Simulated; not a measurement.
# Cu2Si2U, a composed functional: a self-consistent calculation at fixed positions

Program: an electronic-structure code (development build), plane waves with its own PAW datasets. The cell is a known structure type with other elements put in, at an estimated volume. It was generated, and needn't be a real material.

## Input

Lengths are in Å, energies in eV and positions fractional. Keys for the starting density, mixing and convergence are left out.

```yaml
crystal:
  lattice:
    - [0.0, 4.04789378, 0.0]
    - [4.04789378, 0.0, 0.0]
    - [2.02394639, 2.02394639, -4.85503474]
  atoms:
    - { symbol: Cu, position: [0.75, 0.25, 0.5], spin: 1.0 }
    - { symbol: Cu, position: [0.25, 0.75, 0.5], spin: 1.0 }
    - { symbol: Si, position: [0.372, 0.372, 0.256] }
    - { symbol: Si, position: [0.628, 0.628, 0.744] }
    - { symbol: U, position: [0.0, 0.0, 0.0], spin: 2.0 }
kpoints:
  mp_grid: { grid: [3, 3, 2], shift: [0, 0, 0] }
magnetization:
  spin_polarized: true
scf:
  occupations: { method: cold, width: 0.0275 }
hamiltonian:
  pseudopotentials: { kind: paw }
  xc: { exchange: pbe, correlation: pbe, exx: { coeff: 0.058 } }
basis:
  ecutwfc: 420
```

## Result

The hybrid ran on the mesh above. Its free energy and density were then corrected to a 5×5×4 mesh, by adding the change that a PBE run showed between the two meshes.

- Free energy: -28612.7932 eV per cell, -5722.5586 eV per atom (its zero depends on the PAW datasets)
- Valence electrons: 60
- k-points at the start of the run: 8
- Spin: collinear
- Total spin moment of the cell: about 2.7 μB

Electrons near each atom are the smooth valence density's integral over a sphere (radii in Å: Cu 1.40, Si 1.40, U 1.40). The spheres may overlap, only waves up to 11 Å⁻¹ are summed, and the values aren't ionic charges. The spin moments are the program's own, from other spheres that don't overlap.

| Atom | Electrons | Spin moment, μB |
|---|---|---|
| Cu 1 | 18.93 | 0.01 |
| Cu 2 | 18.93 | 0.01 |
| Si 3 | 3.62 | -0.01 |
| Si 4 | 3.62 | -0.01 |
| U 5 | 10.83 | 2.30 |

Long-wave Fourier components of the smooth valence density, as the integral over the cell of the density times exp(-iG·r), in electrons:

| h k l | d, Å | Re | Im |
|---|---|---|---|
| 0 0 1 | 4.855 | -24.6 | 0.00 |
| 0 1 0 | 3.736 | 4.95 | 0.00 |
| 0 1 1 | 3.736 | 4.95 | 0.00 |
| 1 0 0 | 3.736 | 4.95 | 0.00 |
| 1 0 1 | 3.736 | 4.95 | 0.00 |
| 1 1 1 | 2.862 | -21.7 | 0.00 |
| 1 -1 0 | 2.862 | -21.7 | 0.00 |
| 0 1 2 | 2.528 | 4.79 | 0.00 |
| 0 1 -1 | 2.528 | 4.81 | 0.00 |
| 1 0 2 | 2.528 | 4.79 | 0.00 |
| 1 0 -1 | 2.528 | 4.81 | 0.00 |
| 1 1 0 | 2.466 | 29.9 | 0.00 |
| 1 1 2 | 2.466 | 29.9 | 0.00 |
| 1 -1 1 | 2.466 | 29.9 | 0.00 |

This state isn't known to be the ground state. The atoms' spin moments are those before the correction to the finer mesh. An open f shell has many self-consistent states, and a run often ends in a higher one.
